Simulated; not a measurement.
# P4YClBi2, Hartree-Fock: a self-consistent calculation at fixed positions

Program: an electronic-structure code (development build), plane waves with its own PAW datasets. The cell is a known structure type with other elements put in, at an estimated volume. It was generated, and needn't be a real material.

## Input

Lengths are in Å, energies in eV and positions fractional. Keys for the starting density, mixing and convergence are left out.

```yaml
crystal:
  lattice:
    - [4.23165, 0.0, 0.0]
    - [0.0, 4.23165, 0.0]
    - [0.0, 0.0, 9.767546]
  atoms:
    - { symbol: P, position: [0.5, 0.0, 0.846] }
    - { symbol: P, position: [0.0, 0.5, 0.846] }
    - { symbol: P, position: [0.5, 0.0, 0.154] }
    - { symbol: P, position: [0.0, 0.5, 0.154] }
    - { symbol: "Y", position: [0.0, 0.0, 0.0] }
    - { symbol: Cl, position: [0.0, 0.0, 0.5] }
    - { symbol: Bi, position: [0.5, 0.5, 0.7193] }
    - { symbol: Bi, position: [0.5, 0.5, 0.2807] }
kpoints:
  mp_grid: { grid: [3, 3, 1], shift: [0, 0, 0] }
magnetization:
  spin_polarized: false
scf:
  occupations: { method: fermi_dirac }
hamiltonian:
  pseudopotentials: { kind: paw }
  xc: hf
basis:
  ecutwfc: 420
```

## Result

The hybrid ran on the mesh above. Its free energy and density were then corrected to a 4×4×2 mesh, by adding the change that a PBE run showed between the two meshes.

- Free energy: -32349.9053 eV per cell, -4043.7382 eV per atom (its zero depends on the PAW datasets)
- Valence electrons: 68
- k-points at the start of the run: 3
- Spin: not polarised

Electrons near each atom are the smooth valence density's integral over a sphere (radii in Å: P 1.39, Y 1.40, Cl 1.28, Bi 1.40). The spheres may overlap, only waves up to 11 Å⁻¹ are summed, and the values aren't ionic charges.

| Atom | Electrons |
|---|---|
| P 1 | 4.87 |
| P 2 | 4.87 |
| P 3 | 4.87 |
| P 4 | 4.87 |
| Y 5 | 9.38 |
| Cl 6 | 6.23 |
| Bi 7 | 13.03 |
| Bi 8 | 13.03 |

Long-wave Fourier components of the smooth valence density, as its integral over the cell times exp(-iG·r), in electrons:

| h k l | d, Å | Re | Im |
|---|---|---|---|
| 0 0 1 | 9.768 | 8.27 | 0.00 |
| 0 0 2 | 4.884 | -12.1 | 0.00 |
| 0 1 0 | 4.232 | -8.25 | 0.00 |
| 1 0 0 | 4.232 | -8.25 | 0.00 |
| 0 1 1 | 3.883 | 5.87 | 0.00 |
| 0 1 -1 | 3.883 | 5.87 | 0.00 |
| 1 0 1 | 3.883 | 5.87 | 0.00 |
| 1 0 -1 | 3.883 | 5.87 | 0.00 |
| 0 0 3 | 3.256 | 2.78 | 0.00 |
| 0 1 2 | 3.198 | 25.1 | 0.00 |
| 0 1 -2 | 3.198 | 25.1 | 0.00 |
| 1 0 2 | 3.198 | 25.1 | 0.00 |
| 1 0 -2 | 3.198 | 25.1 | 0.00 |
| 1 1 0 | 2.992 | 17.2 | 0.00 |

This state isn't known to be the ground state.
